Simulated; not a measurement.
# InErLu2N, a composed functional: a self-consistent calculation at fixed positions

Program: an electronic-structure code (development build), plane waves with its own PAW datasets. The cell is a crystal's, with a point defect. It was generated, and needn't be a real material.

## Input

Lengths are in Å, energies in eV and positions fractional. Keys for the starting density, mixing and convergence are left out.

```yaml
crystal:
  lattice:
    - [4.637003, -0.002696, -0.001855]
    - [-0.002696, 4.641108, 0.001938]
    - [-0.001855, 0.001938, 4.636889]
  atoms:
    - { symbol: In, position: [0.007463, 0.983865, 0.998916] }
    - { symbol: Er, position: [0.497608, 0.500142, 0.998666] }
    - { symbol: Lu, position: [0.01065, 0.481123, 0.482034] }
    - { symbol: Lu, position: [0.51029, 0.012798, 0.492959] }
    - { symbol: "N", position: [0.526649, 0.496658, 0.49104] }
kpoints:
  mp_grid: { grid: [2, 2, 2], shift: [0, 0, 0] }
magnetization:
  spin_polarized: false
scf:
  occupations: { method: fermi_dirac, width: 0.0524 }
hamiltonian:
  pseudopotentials: { kind: paw }
  xc:
    exchange: pbe
    correlation: pbe
    exx: { coeff: 0.154, omega: 0.213 }
basis:
  ecutwfc: 420
```

## Result

The hybrid ran on the mesh above. Its free energy and density were then corrected to a 4×4×4 mesh, by adding the change that a PBE run showed between the two meshes.

- Free energy: -47537.4765 eV per cell, -9507.4953 eV per atom (its zero depends on the PAW datasets)
- Valence electrons: 90
- k-points at the start of the run: 8
- Spin: not polarised

Electrons near each atom are the smooth valence density's integral over a sphere (radii in Å: In 1.40, Er 1.40, Lu 1.40, N 1.02). The spheres may overlap, only waves up to 11 Å⁻¹ are summed, and the values aren't ionic charges.

| Atom | Electrons |
|---|---|
| In 1 | 11.65 |
| Er 2 | 20.23 |
| Lu 3 | 23.01 |
| Lu 4 | 23.00 |
| N 5 | 4.99 |

Long-wave Fourier components of the smooth valence density, as its integral over the cell times exp(-iG·r), in electrons:

| h k l | d, Å | Re | Im |
|---|---|---|---|
| 0 1 0 | 4.641 | -12.2 | -3.21 |
| 1 0 0 | 4.637 | -12.1 | -0.07 |
| 0 0 1 | 4.637 | -17.6 | -3.31 |
| 1 -1 0 | 3.282 | -8.57 | 1.34 |
| 0 1 1 | 3.282 | -4.00 | 5.85 |
| 1 0 -1 | 3.280 | -3.39 | -0.12 |
| 0 1 -1 | 3.279 | -3.37 | 3.13 |
| 1 1 0 | 3.278 | -8.54 | 1.80 |
| 1 0 1 | 3.277 | -3.48 | -2.30 |
| 1 -1 -1 | 2.680 | 48.4 | -5.32 |
| 1 -1 1 | 2.678 | 48.9 | -0.40 |
| 1 1 1 | 2.677 | 48.7 | 2.02 |
| 1 1 -1 | 2.677 | 48.8 | -2.94 |
| 0 2 0 | 2.321 | 48.5 | 2.35 |

A later search on this cell and these settings reached a state 103 meV per atom lower, so the state above isn't the ground state.
